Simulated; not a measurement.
# AgMgSb, a composed functional: a self-consistent calculation at fixed positions

Program: an electronic-structure code (development build), plane waves with its own PAW datasets. The cell is strained, with displaced atoms. It was generated, and needn't be a real material.

## Input

Lengths are in Å, energies in eV and positions fractional. Keys for the starting density, mixing and convergence are left out.

```yaml
crystal:
  lattice:
    - [-0.084778, 3.327447, 3.294381]
    - [3.283245, -0.067407, 3.27701]
    - [3.251242, 3.278073, -0.035404]
  atoms:
    - { symbol: Ag, position: [0.216221, 0.23725, 0.233506] }
    - { symbol: Mg, position: [0.406379, 0.459202, 0.578461] }
    - { symbol: Sb, position: [0.057071, 0.969824, 0.948555] }
kpoints:
  mp_grid: { grid: [5, 5, 5], shift: [0.5, 0.0, 0.0] }
magnetization:
  spin_polarized: false
scf:
  occupations: { method: cold, width: 0.0731 }
  lower_state_search: "off"
hamiltonian:
  pseudopotentials: { kind: paw }
  xc: { exchange: r2scan, correlation: pbesol }
basis:
  ecutwfc: 500
```

## Result

- Free energy: -16049.5004 eV per cell, -5349.8335 eV per atom (its zero depends on the PAW datasets)
- Energy extrapolated to zero smearing: -16049.5005 eV per cell
- Valence electrons: 44
- k-points at the start of the run: 63
- Spin: not polarised

Electrons near each atom are the smooth valence density's integral over a sphere (radii in Å: Ag 1.40, Mg 1.40, Sb 1.40). The spheres may overlap, only waves up to 11 Å⁻¹ are summed, and the values aren't ionic charges.

| Atom | Electrons |
|---|---|
| Ag 1 | 18.23 |
| Mg 2 | 8.86 |
| Sb 3 | 13.22 |

Long-wave Fourier components of the smooth valence density, as the integral over the cell of the density times exp(-iG·r), in electrons:

| h k l | d, Å | Re | Im |
|---|---|---|---|
| 1 0 0 | 3.887 | 6.67 | -22.5 |
| 0 1 0 | 3.860 | 4.21 | -14.6 |
| 0 0 1 | 3.812 | 4.85 | -7.42 |
| 1 1 1 | 3.757 | -2.38 | 12.4 |
| 1 0 1 | 3.335 | 4.08 | -3.87 |
| 0 1 1 | 3.308 | 2.20 | 0.48 |
| 1 1 0 | 3.303 | 1.34 | 0.03 |
| 1 -1 0 | 2.391 | 22.4 | -0.21 |
| 1 0 -1 | 2.356 | 18.5 | 2.33 |
| 0 1 -1 | 2.354 | 21.6 | 3.12 |
| 2 1 1 | 2.340 | 18.8 | 9.52 |
| 1 2 1 | 2.319 | 20.4 | 10.5 |
| 1 1 2 | 2.308 | 20.9 | 7.01 |
| 1 -1 1 | 2.028 | 2.04 | -8.59 |

This state isn't known to be the ground state.
